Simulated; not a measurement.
# I4Tm4O4, r2SCAN: a self-consistent calculation at fixed positions

Program: an electronic-structure code (development build), plane waves with its own PAW datasets. The cell is strained, with displaced atoms. It was generated, and needn't be a real material.

## Input

Lengths are in Å, energies in eV and positions fractional. Keys for the starting density, mixing and convergence are left out.

```yaml
crystal:
  lattice:
    - [7.856176, -0.034709, 0.055609]
    - [-0.017355, 3.851084, 0.040813]
    - [0.065566, 0.096241, 9.253351]
  atoms:
    - { symbol: I, position: [0.99951, 0.515564, 0.684937] }
    - { symbol: I, position: [0.498461, 0.507473, 0.672719] }
    - { symbol: I, position: [0.250022, 0.993978, 0.316797] }
    - { symbol: I, position: [0.74803, 0.011905, 0.313799] }
    - { symbol: Tm, position: [0.001239, 0.494987, 0.1295] }
    - { symbol: Tm, position: [0.506511, 0.498411, 0.124958] }
    - { symbol: Tm, position: [0.247749, 0.995397, 0.876009] }
    - { symbol: Tm, position: [0.754403, 0.994848, 0.869946] }
    - { symbol: O, position: [0.006443, 0.992364, 0.007082] }
    - { symbol: O, position: [0.501122, 0.994637, 0.99482] }
    - { symbol: O, position: [0.250102, 0.501453, 0.001954] }
    - { symbol: O, position: [0.75116, 0.512971, 0.004605] }
kpoints:
  mp_grid: { grid: [3, 5, 2], shift: [0.5, 0.0, 0.0] }
magnetization:
  spin_polarized: false
scf:
  occupations: { method: fermi_dirac }
  lower_state_search: standard
hamiltonian:
  pseudopotentials: { kind: paw }
  xc: r2scan
basis:
  ecutwfc: 500
```

## Result

- Free energy: -84094.1427 eV per cell, -7007.8452 eV per atom (its zero depends on the PAW datasets)
- Energy extrapolated to zero smearing: -84093.4666 eV per cell
- Valence electrons: 184
- k-points at the start of the run: 16
- Spin: not polarised

Electrons near each atom are the smooth valence density's integral over a sphere (radii in Å: I 1.40, Tm 1.40, O 0.95). The spheres may overlap, only waves up to 11 Å⁻¹ are summed, and the values aren't ionic charges.

| Atom | Electrons |
|---|---|
| I 1 | 15.16 |
| I 2 | 15.11 |
| I 3 | 15.13 |
| I 4 | 15.16 |
| Tm 5 | 20.89 |
| Tm 6 | 20.87 |
| Tm 7 | 20.89 |
| Tm 8 | 20.83 |
| O 9 | 5.73 |
| O 10 | 5.71 |
| O 11 | 5.72 |
| O 12 | 5.73 |

Long-wave Fourier components of the smooth valence density, as its integral over the cell times exp(-iG·r), in electrons:

| h k l | d, Å | Re | Im |
|---|---|---|---|
| 0 0 1 | 9.251 | 57.6 | -0.87 |
| 1 0 0 | 7.855 | 0.74 | 0.39 |
| 1 0 1 | 6.031 | 1.52 | 0.43 |
| 1 0 -1 | 5.946 | 1.10 | -0.38 |
| 0 0 2 | 4.626 | -15.0 | -1.83 |
| 1 0 2 | 4.011 | -1.38 | -0.81 |
| 1 0 -2 | 3.961 | -3.44 | -2.87 |
| 2 0 0 | 3.928 | -0.05 | -1.64 |
| 0 1 0 | 3.850 | 0.04 | 2.54 |
| 2 0 1 | 3.634 | -2.95 | -7.77 |
| 2 0 -1 | 3.597 | 1.26 | 5.26 |
| 0 1 1 | 3.582 | -2.40 | 7.56 |
| 0 1 -1 | 3.528 | 3.94 | -6.53 |
| 1 -1 0 | 3.470 | -0.31 | -0.99 |

This state isn't known to be the ground state.
